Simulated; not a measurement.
# O2Se2La2Cu2, a composed functional: a self-consistent calculation at fixed positions

Program: an electronic-structure code (development build), plane waves with its own PAW datasets. The cell is a slab in vacuum. It was generated, and needn't be a real material.

## Input

Lengths are in Å, energies in eV and positions fractional. Keys for the starting density, mixing and convergence are left out.

```yaml
crystal:
  lattice:
    - [4.12277, 0.0, 0.0]
    - [-0.075103, -9.563194, 0.0]
    - [0.0, 0.0, 14.732875]
  atoms:
    - { symbol: O, position: [0.774701, 0.911447, 0.145896] }
    - { symbol: O, position: [0.218847, 0.94887, 0.031648] }
    - { symbol: Se, position: [0.211384, 0.625689, 0.055798] }
    - { symbol: Se, position: [0.668847, 0.263938, 0.098942] }
    - { symbol: La, position: [0.281143, 0.008232, 0.182025] }
    - { symbol: La, position: [0.813856, 0.691965, 0.234673] }
    - { symbol: Cu, position: [0.827632, 0.320245, 0.24127], spin: 4.44 }
    - { symbol: Cu, position: [0.256682, 0.36383, 0.141966], spin: 4.44 }
kpoints:
  mp_grid: { grid: [5, 2, 1], shift: [0.5, 0.0, 0.0] }
magnetization:
  spin_polarized: true
scf:
  occupations: { method: fermi_dirac }
  lower_state_search: "off"
hamiltonian:
  pseudopotentials: { kind: paw }
  xc: { exchange: r2scan, correlation: pbesol }
basis:
  ecutwfc: 500
```

## Result

- Free energy: -37927.3570 eV per cell, -4740.9196 eV per atom (its zero depends on the PAW datasets)
- Valence electrons: 104
- Spin: collinear
- Total spin moment of the cell: about 1.9 μB

Electrons near each atom are the smooth valence density's integral over a sphere (radii in Å: O 0.95, Se 1.40, La 1.40, Cu 1.40). The spheres may overlap, only waves up to 11 Å⁻¹ are summed, and the values aren't ionic charges. The spin moments are the program's own, from other spheres that don't overlap.

| Atom | Electrons | Spin moment, μB |
|---|---|---|
| O 1 | 5.65 | 0.08 |
| O 2 | 5.33 | 1.06 |
| Se 3 | 14.71 | 0.38 |
| Se 4 | 15.36 | 0.11 |
| La 5 | 8.28 | -0.04 |
| La 6 | 8.08 | -0.10 |
| Cu 7 | 18.43 | 0.11 |
| Cu 8 | 18.76 | 0.13 |

Long-wave Fourier components of the smooth valence density, as the integral over the cell of the density times exp(-iG·r), in electrons:

| h k l | d, Å | Re | Im |
|---|---|---|---|
| 0 0 1 | 14.733 | 55.4 | -73.4 |
| 0 1 0 | 9.563 | -15.3 | -21.4 |
| 0 1 1 | 8.021 | -28.2 | 4.24 |
| 0 1 -1 | 8.021 | 14.4 | -18.6 |
| 0 0 2 | 7.366 | -16.2 | -59.8 |
| 0 1 2 | 5.836 | -13.7 | 23.2 |
| 0 1 -2 | 5.836 | 19.8 | 8.11 |
| 0 0 3 | 4.911 | -24.9 | -12.1 |
| 0 2 0 | 4.782 | -18.1 | 21.7 |
| 0 2 1 | 4.548 | 17.4 | 22.0 |
| 0 2 -1 | 4.548 | -27.1 | -10.6 |
| 0 1 3 | 4.369 | 2.09 | 21.6 |
| 0 1 -3 | 4.369 | -0.18 | 17.2 |
| 1 0 0 | 4.123 | 6.75 | -3.57 |

This state isn't known to be the ground state.
